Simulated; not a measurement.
# BaCoC2O6, a composed functional: a self-consistent calculation at fixed positions

Program: an electronic-structure code (development build), plane waves with its own PAW datasets. The cell is a known structure type with other elements put in, at an estimated volume. It was generated, and needn't be a real material.

## Input

Lengths are in Å, energies in eV and positions fractional. Keys for the starting density, mixing and convergence are left out.

```yaml
crystal:
  lattice:
    - [4.97236787, 0.0, 0.0]
    - [-2.48618343, 4.30619754, 0.0]
    - [0.0, -2.87079501, 5.53475377]
  atoms:
    - { symbol: Ba, position: [0.0, 0.0, 0.0] }
    - { symbol: Co, position: [0.5, 0.0, 0.5] }
    - { symbol: C, position: [0.2392, 0.4784, 0.7176] }
    - { symbol: C, position: [0.7608, 0.5216, 0.2824] }
    - { symbol: O, position: [0.4056, 0.3542, 0.7248] }
    - { symbol: O, position: [0.3706, 0.7762, 0.7248] }
    - { symbol: O, position: [0.9486, 0.3192, 0.7248] }
    - { symbol: O, position: [0.6294, 0.6808, 0.2752] }
    - { symbol: O, position: [0.0514, 0.6458, 0.2752] }
    - { symbol: O, position: [0.5944, 0.2238, 0.2752] }
kpoints:
  mp_grid: { grid: [4, 5, 3], shift: [0.5, 0.5, 0.5] }
magnetization:
  spin_polarized: false
scf:
  occupations: { method: fermi_dirac }
  lower_state_search: "off"
hamiltonian:
  pseudopotentials: { kind: paw }
  xc: { exchange: { b88: 0.12, slater: 0.88 }, correlation: lda }
basis:
  ecutwfc: 420
```

## Result

- Free energy: -14722.2084 eV per cell, -1472.2208 eV per atom (its zero depends on the PAW datasets)
- Energy extrapolated to zero smearing: -14722.1371 eV per cell
- Valence electrons: 71
- k-points at the start of the run: 30
- Spin: not polarised

Electrons near each atom are the smooth valence density's integral over a sphere (radii in Å: Ba 1.40, Co 1.39, C 1.06, O 0.95). The spheres may overlap, only waves up to 11 Å⁻¹ are summed, and the values aren't ionic charges.

| Atom | Electrons |
|---|---|
| Ba 1 | 7.31 |
| Co 2 | 16.79 |
| C 3 | 6.23 |
| C 4 | 6.23 |
| O 5 | 5.98 |
| O 6 | 5.98 |
| O 7 | 5.98 |
| O 8 | 5.98 |
| O 9 | 5.98 |
| O 10 | 5.98 |

Long-wave Fourier components of the smooth valence density, as its integral over the cell times exp(-iG·r), in electrons:

| h k l | d, Å | Re | Im |
|---|---|---|---|
| 0 0 1 | 5.535 | -14.8 | 0.00 |
| 0 1 -1 | 4.168 | -14.3 | 0.00 |
| 1 0 0 | 4.168 | -14.3 | 0.00 |
| 1 -1 0 | 4.168 | -14.3 | 0.00 |
| 1 0 -1 | 3.823 | 5.08 | 0.00 |
| 1 -1 1 | 3.823 | 5.08 | 0.00 |
| 0 1 0 | 3.823 | 5.08 | 0.00 |
| 0 1 -2 | 2.989 | 29.1 | 0.00 |
| 1 0 1 | 2.989 | 29.1 | 0.00 |
| 1 -1 -1 | 2.989 | 29.1 | 0.00 |
| 0 0 2 | 2.767 | -12.7 | 0.00 |
| 0 1 1 | 2.630 | -1.07 | 0.00 |
| 1 0 -2 | 2.630 | -1.07 | 0.00 |
| 1 -1 2 | 2.630 | -1.07 | 0.00 |

This state isn't known to be the ground state.
